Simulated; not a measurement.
# Sb3CuHf2As, a composed functional: a self-consistent calculation at fixed positions

Program: an electronic-structure code (development build), plane waves with its own PAW datasets. The cell is a crystal's, with a point defect. It was generated, and needn't be a real material.

## Input

Lengths are in Å, energies in eV and positions fractional. Keys for the starting density, mixing and convergence are left out.

```yaml
crystal:
  lattice:
    - [4.205246, 0.002724, -0.000135]
    - [0.002724, 4.207088, 0.002092]
    - [-0.000296, 0.004585, 9.222408]
  atoms:
    - { symbol: Sb, position: [0.497325, 0.50386, 0.980301] }
    - { symbol: Cu, position: [0.999235, 0.962795, 0.000395] }
    - { symbol: Hf, position: [0.015238, 0.472957, 0.722402] }
    - { symbol: Hf, position: [0.489727, 0.990296, 0.276057] }
    - { symbol: Sb, position: [0.981582, 0.508277, 0.410078] }
    - { symbol: Sb, position: [0.462441, 0.995479, 0.615693] }
    - { symbol: As, position: [0.92656, 0.992098, 0.463741] }
kpoints:
  mp_grid: { grid: [4, 4, 2], shift: [0.0, 0.0, 0.0] }
magnetization:
  spin_polarized: false
scf:
  occupations: { method: fermi_dirac }
  lower_state_search: "off"
hamiltonian:
  pseudopotentials: { kind: paw }
  xc: { exchange: { b88: 0.83, pbe: 0.17 }, correlation: pbesol }
basis:
  ecutwfc: 420
```

## Result

- Free energy: -62566.0583 eV per cell, -8938.0083 eV per atom (its zero depends on the PAW datasets)
- Energy extrapolated to zero smearing: -62565.9881 eV per cell
- Valence electrons: 131
- k-points at the start of the run: 20
- Spin: not polarised

Electrons near each atom are the smooth valence density's integral over a sphere (radii in Å: Sb 1.40, Cu 1.40, Hf 1.40, As 1.40). The spheres may overlap, only waves up to 11 Å⁻¹ are summed, and the values aren't ionic charges.

| Atom | Electrons |
|---|---|
| Sb 1 | 13.03 |
| Cu 2 | 18.21 |
| Hf 3 | 23.82 |
| Hf 4 | 23.86 |
| Sb 5 | 13.89 |
| Sb 6 | 13.40 |
| As 7 | 15.36 |

Long-wave Fourier components of the smooth valence density, as its integral over the cell times exp(-iG·r), in electrons:

| h k l | d, Å | Re | Im |
|---|---|---|---|
| 0 0 1 | 9.222 | -12.1 | 0.25 |
| 0 0 2 | 4.611 | 5.28 | 6.82 |
| 0 1 0 | 4.207 | 17.1 | 3.34 |
| 1 0 0 | 4.205 | 16.2 | 0.58 |
| 0 1 1 | 3.829 | -0.29 | -26.9 |
| 1 0 -1 | 3.826 | -10.0 | -26.5 |
| 0 1 -1 | 3.826 | -9.71 | 33.1 |
| 1 0 1 | 3.826 | -1.75 | 19.1 |
| 0 1 2 | 3.110 | 9.80 | 2.76 |
| 1 0 -2 | 3.107 | 22.6 | -0.12 |
| 1 0 2 | 3.107 | 11.9 | 14.0 |
| 0 1 -2 | 3.106 | 13.5 | 9.49 |
| 0 0 3 | 3.074 | 38.6 | -4.68 |
| 1 1 0 | 2.976 | -20.0 | 2.02 |

This state isn't known to be the ground state.
